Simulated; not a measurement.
# Y4Te4, a composed functional: a self-consistent calculation at fixed positions

Program: an electronic-structure code (development build), plane waves with its own PAW datasets. The cell is strained, with displaced atoms. It was generated, and needn't be a real material.

## Input

Lengths are in Å, energies in eV and positions fractional. Keys for the starting density, mixing and convergence are left out.

```yaml
crystal:
  lattice:
    - [-3.107976, -0.065944, 3.216796]
    - [3.02897, -6.26681, 3.269678]
    - [3.037277, 6.143229, 3.014209]
  atoms:
    - { symbol: "Y", position: [0.010871, 0.984436, 0.014065] }
    - { symbol: "Y", position: [0.015946, 0.508185, 0.485136] }
    - { symbol: "Y", position: [0.536292, 0.992517, 0.493785] }
    - { symbol: "Y", position: [0.547151, 0.527067, 0.01457] }
    - { symbol: Te, position: [0.004692, 0.254964, 0.752825] }
    - { symbol: Te, position: [0.987841, 0.747245, 0.244788] }
    - { symbol: Te, position: [0.50335, 0.266604, 0.267102] }
    - { symbol: Te, position: [0.52556, 0.746508, 0.760156] }
kpoints:
  mp_grid: { grid: [4, 3, 3], shift: [0.0, 0.5, 0.0] }
magnetization:
  spin_polarized: false
scf:
  occupations: { method: gaussian, width: 0.0135 }
  lower_state_search: "off"
hamiltonian:
  pseudopotentials: { kind: paw }
  xc: { exchange: { pbe: 0.18, b88: 0.82 }, correlation: pbe }
basis:
  ecutwfc: 420
```

## Result

- Free energy: -43439.4559 eV per cell, -5429.9320 eV per atom (its zero depends on the PAW datasets)
- Energy extrapolated to zero smearing: -43439.4555 eV per cell
- Valence electrons: 108
- k-points at the start of the run: 19
- Spin: not polarised

Electrons near each atom are the smooth valence density's integral over a sphere (radii in Å: Y 1.40, Te 1.40). The spheres may overlap, only waves up to 11 Å⁻¹ are summed, and the values aren't ionic charges.

| Atom | Electrons |
|---|---|
| Y 1 | 8.84 |
| Y 2 | 8.88 |
| Y 3 | 8.84 |
| Y 4 | 8.91 |
| Te 5 | 14.22 |
| Te 6 | 14.36 |
| Te 7 | 14.26 |
| Te 8 | 14.28 |

Long-wave Fourier components of the smooth valence density, as its integral over the cell times exp(-iG·r), in electrons:

| h k l | d, Å | Re | Im |
|---|---|---|---|
| 0 1 0 | 7.231 | -2.44 | 3.52 |
| 0 0 1 | 7.046 | 0.08 | -2.86 |
| 0 1 -1 | 6.201 | -0.29 | 2.64 |
| 1 0 0 | 4.469 | 0.59 | 5.47 |
| 0 1 1 | 4.363 | 0.54 | 4.77 |
| 1 1 0 | 3.881 | -2.45 | -0.66 |
| 1 0 1 | 3.793 | 0.96 | 0.57 |
| 0 2 -1 | 3.776 | -2.16 | 1.18 |
| 1 0 -1 | 3.755 | 1.42 | 0.92 |
| 1 -1 0 | 3.727 | 3.72 | 0.10 |
| 0 1 -2 | 3.697 | -0.26 | 3.13 |
| 1 1 -1 | 3.676 | -19.3 | -3.80 |
| 0 2 0 | 3.615 | -18.6 | 1.16 |
| 1 -1 1 | 3.577 | -18.5 | -2.06 |

This state isn't known to be the ground state.
